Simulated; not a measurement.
# Ni2O2, PBE +U: a self-consistent calculation at fixed positions

Program: an electronic-structure code (development build), plane waves with its own PAW datasets. The cell is a known structure type with other elements put in, at an estimated volume. It was generated, and needn't be a real material.

## Input

Lengths are in Å, energies in eV and positions fractional. Keys for the starting density, mixing and convergence are left out.

```yaml
crystal:
  lattice:
    - [4.21940588, 2.10970294, 2.10970294]
    - [2.10970294, 4.21940588, 2.10970294]
    - [2.10970294, 2.10970294, 4.21940588]
  atoms:
    - { symbol: Ni, position: [0.0, 0.0, 0.0], spin: 2.0 }
    - { symbol: Ni, position: [0.5, 0.5, 0.5], spin: -2.0 }
    - { symbol: O, position: [0.25, 0.25, 0.25] }
    - { symbol: O, position: [0.75, 0.75, 0.75] }
kpoints:
  mp_grid: { grid: [7, 7, 7], shift: [0.0, 0.0, 0.0] }
magnetization:
  spin_polarized: true
scf:
  occupations: { method: fermi_dirac, width: 0.0178 }
hamiltonian:
  pseudopotentials: { kind: paw }
  xc: pbe
  hubbard:
    projectors: all-electron-ortho-atomic
    sites: [{ species: Ni, l: d, u_eff: 4.23 }]
basis:
  ecutwfc: 420
```

## Result

- Free energy: -12810.1925 eV per cell, -3202.5481 eV per atom (its zero depends on the PAW datasets)
- Energy extrapolated to zero smearing: -12810.1925 eV per cell
- Valence electrons: 48
- k-points at the start of the run: 44
- Spin: collinear
- Total spin moment of the cell: about 0.0 μB

Electrons near each atom are the smooth valence density's integral over a sphere (radii in Å: Ni 1.38, O 0.95). The spheres may overlap, only waves up to 11 Å⁻¹ are summed, and the values aren't ionic charges. The spin moments are the program's own, from other spheres that don't overlap.

| Atom | Electrons | Spin moment, μB |
|---|---|---|
| Ni 1 | 17.51 | 1.62 |
| Ni 2 | 17.51 | -1.62 |
| O 3 | 5.69 | 0.00 |
| O 4 | 5.69 | 0.00 |

Long-wave Fourier components of the smooth valence density, as its integral over the cell times exp(-iG·r), in electrons:

| h k l | d, Å | Re | Im |
|---|---|---|---|
| 1 0 1 | 2.436 | 16.5 | 0.00 |
| 2 2 2 | 2.436 | 16.5 | 0.00 |
| 0 1 1 | 2.436 | 16.5 | 0.00 |
| 1 1 0 | 2.436 | 16.5 | 0.00 |
| 1 1 2 | 2.110 | 28.3 | 0.00 |
| 1 2 1 | 2.110 | 28.3 | 0.00 |
| 2 1 1 | 2.110 | 28.3 | 0.00 |
| 2 3 3 | 1.492 | 19.2 | 0.00 |
| 3 2 3 | 1.492 | 19.2 | 0.00 |
| 3 3 2 | 1.492 | 19.2 | 0.00 |
| 0 1 -1 | 1.492 | 19.2 | 0.00 |
| 1 0 -1 | 1.492 | 19.2 | 0.00 |
| 1 -1 0 | 1.492 | 19.2 | 0.00 |
| 0 2 0 | 1.272 | 10.1 | 0.00 |

This state isn't known to be the ground state.
